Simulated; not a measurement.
# Fe4Al2B4, a composed functional: a self-consistent calculation at fixed positions

Program: an electronic-structure code (development build), plane waves with its own PAW datasets. The cell is strained, with displaced atoms. It was generated, and needn't be a real material.

## Input

Lengths are in Å, energies in eV and positions fractional. Keys for the starting density, mixing and convergence are left out.

```yaml
crystal:
  lattice:
    - [2.88267, 0.029252, -0.043015]
    - [1.428326, -5.30683, -2.783504]
    - [0.084105, 0.03752, -5.596236]
  atoms:
    - { symbol: Fe, position: [0.15979, 0.716952, 0.138773] }
    - { symbol: Fe, position: [0.168494, 0.693882, 0.656249] }
    - { symbol: Fe, position: [0.868712, 0.290338, 0.358197] }
    - { symbol: Fe, position: [0.861858, 0.298037, 0.849079] }
    - { symbol: Al, position: [0.498759, 0.998447, 0.24825] }
    - { symbol: Al, position: [0.48692, 0.002733, 0.745716] }
    - { symbol: B, position: [0.715648, 0.574905, 0.453474] }
    - { symbol: B, position: [0.686424, 0.600723, 0.951166] }
    - { symbol: B, position: [0.30899, 0.411761, 0.049191] }
    - { symbol: B, position: [0.297375, 0.402395, 0.54484] }
kpoints:
  mp_grid: { grid: [6, 4, 4], shift: [0.5, 0.0, 0.0] }
magnetization:
  spin_polarized: false
scf:
  occupations: { method: fermi_dirac }
  lower_state_search: "off"
hamiltonian:
  pseudopotentials: { kind: paw }
  xc: { exchange: r2scan, correlation: pbe }
basis:
  ecutwfc: 500
```

## Result

- Free energy: -19649.4388 eV per cell, -1964.9439 eV per atom (its zero depends on the PAW datasets)
- Energy extrapolated to zero smearing: -19649.2897 eV per cell
- Valence electrons: 82
- k-points at the start of the run: 48
- Spin: not polarised

Electrons near each atom are the smooth valence density's integral over a sphere (radii in Å: Fe 1.40, Al 1.40, B 1.15). The spheres may overlap, only waves up to 11 Å⁻¹ are summed, and the values aren't ionic charges.

| Atom | Electrons |
|---|---|
| Fe 1 | 16.72 |
| Fe 2 | 16.75 |
| Fe 3 | 16.81 |
| Fe 4 | 16.75 |
| Al 5 | 2.72 |
| Al 6 | 2.85 |
| B 7 | 3.66 |
| B 8 | 3.64 |
| B 9 | 3.60 |
| B 10 | 3.71 |

Long-wave Fourier components of the smooth valence density, as its integral over the cell times exp(-iG·r), in electrons:

| h k l | d, Å | Re | Im |
|---|---|---|---|
| 0 1 0 | 5.339 | -19.9 | -0.23 |
| 0 0 1 | 4.982 | 0.54 | 1.40 |
| 0 1 1 | 4.929 | 0.55 | 0.30 |
| 0 1 -1 | 3.021 | 0.76 | 4.13 |
| 0 2 1 | 2.986 | 0.44 | 1.92 |
| 0 1 2 | 2.797 | 38.5 | -0.42 |
| 1 0 0 | 2.796 | 23.6 | -2.48 |
| 1 1 0 | 2.768 | 24.8 | -2.55 |
| 0 2 0 | 2.670 | -33.6 | 0.12 |
| 1 1 1 | 2.593 | 0.31 | 0.74 |
| 1 0 -1 | 2.531 | -0.35 | -0.71 |
| 0 0 2 | 2.491 | -7.98 | 0.17 |
| 0 2 2 | 2.465 | -8.14 | 0.17 |
| 1 0 1 | 2.355 | 0.29 | -0.87 |

This state isn't known to be the ground state.
